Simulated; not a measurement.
# NaO2Rh, a composed functional: a self-consistent calculation at fixed positions

Program: an electronic-structure code (development build), plane waves with its own PAW datasets. The cell is strained, with displaced atoms. It was generated, and needn't be a real material.

## Input

Lengths are in Å, energies in eV and positions fractional. Keys for the starting density, mixing and convergence are left out.

```yaml
crystal:
  lattice:
    - [3.072892, -0.055657, 0.022977]
    - [-1.584647, 2.662691, 0.00825]
    - [0.070533, -1.718481, 5.153763]
  atoms:
    - { symbol: Na, position: [0.002402, 0.009802, 0.980106] }
    - { symbol: O, position: [0.27386, 0.488564, 0.692582] }
    - { symbol: O, position: [0.771435, 0.520881, 0.301221] }
    - { symbol: Rh, position: [0.526954, 0.041482, 0.511724], spin: 1.0 }
kpoints:
  mp_grid: { grid: [4, 4, 2], shift: [0, 0, 0] }
magnetization:
  spin_polarized: true
scf:
  occupations: { method: methfessel_paxton, width: 0.0109 }
hamiltonian:
  pseudopotentials: { kind: paw }
  xc: { exchange: pbesol, correlation: pbesol, exx: { coeff: 0.36 } }
basis:
  ecutwfc: 420
```

## Result

The hybrid ran on the mesh above. Its free energy and density were then corrected to a 7×7×4 mesh, by adding the change that a PBEsol run showed between the two meshes.

- Free energy: -8974.7027 eV per cell, -2243.6757 eV per atom (its zero depends on the PAW datasets)
- Valence electrons: 38
- k-points at the start of the run: 20
- Spin: collinear, with every site's spin moment under 0.01 μB

Electrons near each atom are the smooth valence density's integral over a sphere (radii in Å: Na 1.40, O 0.95, Rh 1.40). The spheres may overlap, only waves up to 11 Å⁻¹ are summed, and the values aren't ionic charges.

| Atom | Electrons |
|---|---|
| Na 1 | 8.54 |
| O 2 | 5.82 |
| O 3 | 5.74 |
| Rh 4 | 16.84 |

Long-wave Fourier components of the smooth valence density, as the integral over the cell of the density times exp(-iG·r), in electrons:

| h k l | d, Å | Re | Im |
|---|---|---|---|
| 0 0 1 | 5.166 | -10.0 | 1.94 |
| 1 -1 0 | 2.654 | -2.28 | -0.65 |
| 0 1 -1 | 2.590 | -1.08 | 0.46 |
| 1 0 0 | 2.584 | -2.95 | 1.47 |
| 0 0 2 | 2.583 | 8.81 | -0.06 |
| 1 -1 1 | 2.551 | 7.54 | 1.95 |
| 0 1 0 | 2.505 | 7.00 | -2.47 |
| 1 0 -1 | 2.460 | 7.62 | -0.51 |
| 1 -1 -1 | 2.207 | 19.4 | 0.01 |
| 1 0 1 | 2.187 | 19.4 | -2.00 |
| 0 1 -2 | 2.163 | 18.4 | -2.94 |
| 1 -1 2 | 2.040 | 1.56 | 1.72 |
| 0 1 1 | 2.022 | 1.49 | 2.56 |
| 1 0 -2 | 1.977 | 2.20 | -1.91 |

This state isn't known to be the ground state.
